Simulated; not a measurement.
# Be9O8, PBE: a self-consistent calculation at fixed positions

Program: an electronic-structure code (development build), plane waves with its own PAW datasets. The cell is a slab in vacuum. It was generated, and needn't be a real material.

## Input

Lengths are in Å, energies in eV and positions fractional. Keys for the starting density, mixing and convergence are left out.

```yaml
crystal:
  lattice:
    - [8.06341996, 0.0, 0.0]
    - [-4.03170998, 6.98312653, 0.0]
    - [0.0, 0.0, 12.0]
  atoms:
    - { symbol: Be, position: [0.011949455, 0.005974728, 0.5], spin: -0.78 }
    - { symbol: Be, position: [0.0, 0.333333333, 0.5] }
    - { symbol: Be, position: [0.0, 0.666666667, 0.5] }
    - { symbol: Be, position: [0.333333333, 0.0, 0.5] }
    - { symbol: Be, position: [0.333333333, 0.333333333, 0.5] }
    - { symbol: Be, position: [0.333333333, 0.666666667, 0.5] }
    - { symbol: Be, position: [0.660691939, 0.005974728, 0.5], spin: -0.78 }
    - { symbol: Be, position: [0.666666667, 0.333333333, 0.5] }
    - { symbol: Be, position: [0.660691939, 0.654717211, 0.5], spin: -0.78 }
    - { symbol: O, position: [0.111111111, 0.222222222, 0.5] }
    - { symbol: O, position: [0.111111111, 0.555555556, 0.5] }
    - { symbol: O, position: [0.111111111, 0.888888889, 0.5] }
    - { symbol: O, position: [0.444444444, 0.222222222, 0.5] }
    - { symbol: O, position: [0.444444444, 0.555555556, 0.5] }
    - { symbol: O, position: [0.444444444, 0.888888889, 0.5] }
    - { symbol: O, position: [0.777777778, 0.222222222, 0.5] }
    - { symbol: O, position: [0.777777778, 0.555555556, 0.5] }
kpoints:
  mp_grid: { grid: [3, 3, 1], shift: [0.0, 0.0, 0.0] }
magnetization:
  spin_polarized: true
scf:
  occupations: { method: fermi_dirac, width: 0.0143 }
hamiltonian:
  pseudopotentials: { kind: paw }
  xc: pbe
basis:
  ecutwfc: 420
total_charge: 1
```

## Result

- Free energy: -5391.6227 eV per cell, -317.1543 eV per atom (its zero depends on the PAW datasets)
- Valence electrons: 65
- Spin: collinear
- Total spin moment of the cell: about -1.0 μB

Electrons near each atom are the smooth valence density's integral over a sphere (radii in Å: Be 1.31, O 0.95). The spheres may overlap, only waves up to 11 Å⁻¹ are summed, and the values aren't ionic charges. The spin moments are the program's own, from other spheres that don't overlap.

| Atom | Electrons | Spin moment, μB |
|---|---|---|
| Be 1 | 3.74 | -0.03 |
| Be 2 | 4.55 | 0.00 |
| Be 3 | 4.55 | 0.00 |
| Be 4 | 4.54 | 0.00 |
| Be 5 | 4.54 | 0.00 |
| Be 6 | 4.55 | 0.00 |
| Be 7 | 3.74 | -0.03 |
| Be 8 | 4.54 | 0.00 |
| Be 9 | 3.74 | -0.03 |
| O 10 | 5.92 | -0.02 |
| O 11 | 5.91 | 0.00 |
| O 12 | 5.92 | -0.02 |
| O 13 | 5.91 | 0.00 |
| O 14 | 5.92 | -0.02 |
| O 15 | 5.92 | -0.02 |
| O 16 | 5.92 | -0.02 |
| O 17 | 5.92 | -0.02 |

Long-wave Fourier components of the smooth valence density, as its integral over the cell times exp(-iG·r), in electrons:

| h k l | d, Å | Re | Im |
|---|---|---|---|
| 0 0 1 | 12.000 | -63.0 | 0.00 |
| 0 1 0 | 6.983 | -4.65 | -3.98 |
| 1 0 0 | 6.983 | -1.12 | -6.02 |
| 1 -1 0 | 6.983 | -4.65 | -3.98 |
| 0 1 1 | 6.036 | 4.55 | 3.89 |
| 0 1 -1 | 6.036 | 4.55 | 3.89 |
| 1 0 1 | 6.036 | 1.09 | 5.89 |
| 1 0 -1 | 6.036 | 1.09 | 5.89 |
| 1 -1 1 | 6.036 | 4.55 | 3.89 |
| 1 -1 -1 | 6.036 | 4.55 | 3.89 |
| 0 0 2 | 6.000 | 57.5 | 0.00 |
| 0 1 2 | 4.551 | -4.27 | -3.64 |
| 0 1 -2 | 4.551 | -4.27 | -3.64 |
| 1 0 2 | 4.551 | -1.02 | -5.52 |

This state isn't known to be the ground state.
